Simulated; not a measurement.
# Si2Mo2PrF, r2SCAN: a self-consistent calculation at fixed positions

Program: an electronic-structure code (development build), plane waves with its own PAW datasets. The cell is a slab in vacuum. It was generated, and needn't be a real material.

## Input

Lengths are in Å, energies in eV and positions fractional. Keys for the starting density, mixing and convergence are left out.

```yaml
crystal:
  lattice:
    - [4.436852, 0.0, 0.0]
    - [-0.234702, 6.753811, 0.0]
    - [0.0, 0.0, 19.06637132]
  atoms:
    - { symbol: Si, position: [0.490339, 0.770092, 0.4458111] }
    - { symbol: Si, position: [0.532546, 0.466781, 0.51998313] }
    - { symbol: Mo, position: [0.987031, 0.320107, 0.55327044] }
    - { symbol: Mo, position: [0.485444, 0.172875, 0.47393327] }
    - { symbol: Pr, position: [0.940381, 0.790915, 0.5541889] }
    - { symbol: F, position: [0.005303, 0.124497, 0.47216427] }
kpoints:
  mp_grid: { grid: [4, 3, 1], shift: [0.0, 0.5, 0.0] }
magnetization:
  spin_polarized: false
scf:
  occupations: { method: fermi_dirac }
  lower_state_search: standard
hamiltonian:
  pseudopotentials: { kind: paw }
  xc: r2scan
efield:
  axis: 3
  dipole_correction: true
basis:
  ecutwfc: 500
```

## Result

- Free energy: -18962.9975 eV per cell, -3160.4996 eV per atom (its zero depends on the PAW datasets)
- Energy extrapolated to zero smearing: -18962.7446 eV per cell
- Valence electrons: 56
- k-points at the start of the run: 7
- Spin: not polarised

Electrons near each atom are the smooth valence density's integral over a sphere (radii in Å: Si 1.40, Mo 1.40, Pr 1.40, F 0.96). The spheres may overlap, only waves up to 11 Å⁻¹ are summed, and the values aren't ionic charges.

| Atom | Electrons |
|---|---|
| Si 1 | 3.07 |
| Si 2 | 3.94 |
| Mo 3 | 12.63 |
| Mo 4 | 12.64 |
| Pr 5 | 10.39 |
| F 6 | 6.77 |

Long-wave Fourier components of the smooth valence density, as its integral over the cell times exp(-iG·r), in electrons:

| h k l | d, Å | Re | Im |
|---|---|---|---|
| 0 0 1 | 19.066 | -52.9 | 4.43 |
| 0 0 2 | 9.533 | 44.4 | -7.58 |
| 0 1 0 | 6.754 | 5.09 | -13.8 |
| 0 1 1 | 6.366 | -6.06 | 10.6 |
| 0 1 -1 | 6.366 | -4.07 | 16.7 |
| 0 0 3 | 6.356 | -32.9 | 8.69 |
| 0 1 2 | 5.511 | 7.10 | -7.40 |
| 0 1 -2 | 5.511 | 2.89 | -18.7 |
| 0 0 4 | 4.767 | 20.7 | -7.72 |
| 0 1 3 | 4.628 | -8.18 | 4.40 |
| 0 1 -3 | 4.628 | -1.53 | 19.6 |
| 1 0 0 | 4.434 | 9.38 | 3.16 |
| 1 0 1 | 4.319 | -10.1 | 3.79 |
| 1 0 -1 | 4.319 | -7.00 | -9.60 |

This state isn't known to be the ground state.
